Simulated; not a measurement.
# PdSbCa3, r2SCAN with spin-orbit coupling: a self-consistent calculation at fixed positions

Program: an electronic-structure code (development build), plane waves with its own PAW datasets. The cell is a known structure type with other elements put in, at an estimated volume. It was generated, and needn't be a real material.

## Input

Lengths are in Å, energies in eV and positions fractional. Keys for the starting density, mixing and convergence are left out.

```yaml
crystal:
  lattice:
    - [4.981567, 0.0, 0.0]
    - [0.0, 4.981567, 0.0]
    - [0.0, 0.0, 4.981567]
  atoms:
    - { symbol: Pd, position: [0.5, 0.5, 0.5], spin: 1, spin_axis: [-0.93341, -0.13461, -0.33261] }
    - { symbol: Sb, position: [0.0, 0.0, 0.0] }
    - { symbol: Ca, position: [0.0, 0.5, 0.5] }
    - { symbol: Ca, position: [0.5, 0.0, 0.5] }
    - { symbol: Ca, position: [0.5, 0.5, 0.0] }
kpoints:
  mp_grid: { grid: [4, 4, 4], shift: [0.5, 0.5, 0.5] }
magnetization:
  noncollinear: true
  spin_orbit: true
scf:
  occupations: { method: fermi_dirac, width: 0.0113 }
hamiltonian:
  pseudopotentials: { kind: paw_fr }
  xc: r2scan
basis:
  ecutwfc: 500
```

## Result

- Free energy: -18931.9608 eV per cell, -3786.3922 eV per atom (its zero depends on the PAW datasets)
- Energy extrapolated to zero smearing: -18931.9608 eV per cell
- Valence electrons: 63
- k-points at the start of the run: 32
- Spin: spinor wavefunctions
- Total spin moment of the cell: about (0.5, 0.1, 0.2) μB

Electrons near each atom are the smooth valence density's integral over a sphere (radii in Å: Pd 1.40, Sb 1.40, Ca 1.40). The spheres may overlap, only waves up to 11 Å⁻¹ are summed, and the values aren't ionic charges. The spin moments are the program's own, under a smooth weight round each atom that overlaps its neighbours', so an atom can show some of a neighbour's spin and they needn't add up to the total.

| Atom | Electrons | Spin moment (x, y, z), μB |
|---|---|---|
| Pd 1 | 17.87 | 0.03, 0.00, 0.01 |
| Sb 2 | 13.13 | 0.00, 0.00, 0.00 |
| Ca 3 | 8.72 | 0.05, 0.01, 0.02 |
| Ca 4 | 8.72 | 0.05, 0.01, 0.02 |
| Ca 5 | 8.72 | 0.05, 0.01, 0.02 |

Long-wave Fourier components of the smooth valence density, as its integral over the cell times exp(-iG·r), in electrons:

| h k l | d, Å | Re | Im |
|---|---|---|---|
| 0 0 1 | 4.982 | -10.9 | 0.00 |
| 0 1 0 | 4.982 | -10.9 | 0.00 |
| 1 0 0 | 4.982 | -10.9 | 0.00 |
| 0 1 1 | 3.522 | 17.0 | 0.00 |
| 0 1 -1 | 3.522 | 17.0 | 0.00 |
| 1 0 1 | 3.522 | 17.0 | 0.00 |
| 1 0 -1 | 3.522 | 17.0 | 0.00 |
| 1 1 0 | 3.522 | 17.0 | 0.00 |
| 1 -1 0 | 3.522 | 17.0 | 0.00 |
| 1 1 1 | 2.876 | 13.5 | 0.00 |
| 1 1 -1 | 2.876 | 13.5 | 0.00 |
| 1 -1 1 | 2.876 | 13.5 | 0.00 |
| 1 -1 -1 | 2.876 | 13.5 | 0.00 |
| 0 0 2 | 2.491 | 31.3 | 0.00 |

This state isn't known to be the ground state.
